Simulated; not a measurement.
# Si4N4O2, PBE: a self-consistent calculation at fixed positions

Program: an electronic-structure code (development build), plane waves with its own PAW datasets. The cell is a known structure type with other elements put in, at an estimated volume. It was generated, and needn't be a real material.

## Input

Lengths are in Å, energies in eV and positions fractional. Keys for the starting density, mixing and convergence are left out.

```yaml
crystal:
  lattice:
    - [4.531976, 2.796815, 0.0]
    - [4.531976, -2.796815, 0.0]
    - [0.0, 0.0, -4.968091]
  atoms:
    - { symbol: Si, position: [0.319, 0.029, 0.643] }
    - { symbol: Si, position: [0.681, 0.971, 0.143] }
    - { symbol: Si, position: [0.971, 0.681, 0.643] }
    - { symbol: Si, position: [0.029, 0.319, 0.143] }
    - { symbol: "N", position: [0.34, 0.056, 0.299] }
    - { symbol: "N", position: [0.66, 0.944, 0.799] }
    - { symbol: "N", position: [0.944, 0.66, 0.299] }
    - { symbol: "N", position: [0.056, 0.34, 0.799] }
    - { symbol: O, position: [0.272, 0.728, 0.77] }
    - { symbol: O, position: [0.728, 0.272, 0.27] }
kpoints:
  mp_grid: { grid: [4, 4, 4], shift: [0.5, 0.5, 0.5] }
magnetization:
  spin_polarized: false
scf:
  occupations: { method: fermi_dirac }
  lower_state_search: "off"
hamiltonian:
  pseudopotentials: { kind: paw }
  xc: pbe
basis:
  ecutwfc: 420
```

## Result

- Free energy: -5222.8252 eV per cell, -522.2825 eV per atom (its zero depends on the PAW datasets)
- Energy extrapolated to zero smearing: -5222.8252 eV per cell
- Valence electrons: 48
- k-points at the start of the run: 12
- Spin: not polarised

Electrons near each atom are the smooth valence density's integral over a sphere (radii in Å: Si 1.40, N 1.02, O 0.95). The spheres may overlap, only waves up to 11 Å⁻¹ are summed, and the values aren't ionic charges.

| Atom | Electrons |
|---|---|
| Si 1 | 4.95 |
| Si 2 | 4.95 |
| Si 3 | 4.95 |
| Si 4 | 4.95 |
| N 5 | 5.21 |
| N 6 | 5.21 |
| N 7 | 5.21 |
| N 8 | 5.21 |
| O 9 | 5.68 |
| O 10 | 5.68 |

Long-wave Fourier components of the smooth valence density, as its integral over the cell times exp(-iG·r), in electrons:

| h k l | d, Å | Re | Im |
|---|---|---|---|
| 0 1 0 | 4.760 | 4.37 | 0.00 |
| 1 0 0 | 4.760 | 4.37 | 0.00 |
| 1 1 0 | 4.532 | -7.59 | 0.00 |
| 0 1 1 | 3.437 | -7.19 | -1.08 |
| 0 1 -1 | 3.437 | 7.19 | -1.08 |
| 1 0 1 | 3.437 | 7.19 | 1.08 |
| 1 0 -1 | 3.437 | -7.19 | 1.08 |
| 1 -1 0 | 2.797 | -11.8 | 0.00 |
| 1 2 0 | 2.658 | -9.29 | 0.00 |
| 2 1 0 | 2.658 | -9.29 | 0.00 |
| 0 0 2 | 2.484 | -17.7 | 7.05 |
| 1 -1 1 | 2.437 | -11.5 | 4.82 |
| 1 -1 -1 | 2.437 | 11.5 | 4.82 |
| 0 2 0 | 2.380 | -5.20 | 0.00 |

This state isn't known to be the ground state.
